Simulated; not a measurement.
# Ba2Ti2O6, r2SCAN: a self-consistent calculation at fixed positions

Program: an electronic-structure code (development build), plane waves with its own PAW datasets. The cell matches entry 2100862 of the Crystallography Open Database, at 0.969 times its volume per atom.

## Input

Lengths are in Å, energies in eV and positions fractional. Keys for the starting density, mixing and convergence are left out.

```yaml
crystal:
  lattice:
    - [3.96347284, 0.0, 3.96347284]
    - [0.0, 3.96347284, 0.0]
    - [3.96347284, 0.0, -3.96347284]
  atoms:
    - { symbol: Ba, position: [0.0, 0.5, 0.5] }
    - { symbol: Ba, position: [0.5, 0.5, 0.0] }
    - { symbol: Ti, position: [0.0, 0.0, 0.0] }
    - { symbol: Ti, position: [0.5, 0.0, 0.5] }
    - { symbol: O, position: [0.25, 0.0, 0.25] }
    - { symbol: O, position: [0.75, 0.0, 0.75] }
    - { symbol: O, position: [0.0, 0.5, 0.0] }
    - { symbol: O, position: [0.5, 0.5, 0.5] }
    - { symbol: O, position: [0.25, 0.0, 0.75] }
    - { symbol: O, position: [0.75, 0.0, 0.25] }
kpoints:
  mp_grid: { grid: [3, 5, 3], shift: [0.5, 0.5, 0.5] }
magnetization:
  spin_polarized: false
scf:
  occupations: { method: fermi_dirac }
hamiltonian:
  pseudopotentials: { kind: paw }
  xc: r2scan
basis:
  ecutwfc: 500
```

## Result

- Free energy: -20367.5560 eV per cell, -2036.7556 eV per atom (its zero depends on the PAW datasets)
- Energy extrapolated to zero smearing: -20367.5560 eV per cell
- Valence electrons: 80
- k-points at the start of the run: 9
- Spin: not polarised

Electrons near each atom are the smooth valence density's integral over a sphere (radii in Å: Ba 1.40, Ti 1.40, O 0.95). The spheres may overlap, only waves up to 11 Å⁻¹ are summed, and the values aren't ionic charges.

| Atom | Electrons |
|---|---|
| Ba 1 | 7.46 |
| Ba 2 | 7.46 |
| Ti 3 | 11.79 |
| Ti 4 | 11.79 |
| O 5 | 5.76 |
| O 6 | 5.76 |
| O 7 | 5.76 |
| O 8 | 5.76 |
| O 9 | 5.76 |
| O 10 | 5.76 |

Long-wave Fourier components of the smooth valence density, as its integral over the cell times exp(-iG·r), in electrons:

| h k l | d, Å | Re | Im |
|---|---|---|---|
| 0 1 0 | 3.963 | 17.0 | 0.00 |
| 1 0 1 | 3.963 | 17.0 | 0.00 |
| 1 0 -1 | 3.963 | 17.0 | 0.00 |
| 0 0 2 | 2.803 | 10.8 | 0.00 |
| 1 1 1 | 2.803 | 10.8 | 0.00 |
| 1 1 -1 | 2.803 | 10.8 | 0.00 |
| 1 -1 1 | 2.803 | 10.8 | 0.00 |
| 1 -1 -1 | 2.803 | 10.8 | 0.00 |
| 2 0 0 | 2.803 | 10.8 | 0.00 |
| 0 1 2 | 2.288 | -14.0 | 0.00 |
| 0 1 -2 | 2.288 | -14.0 | 0.00 |
| 2 1 0 | 2.288 | -14.0 | 0.00 |
| 2 -1 0 | 2.288 | -14.0 | 0.00 |
| 0 2 0 | 1.982 | 29.3 | 0.00 |

This state isn't known to be the ground state.
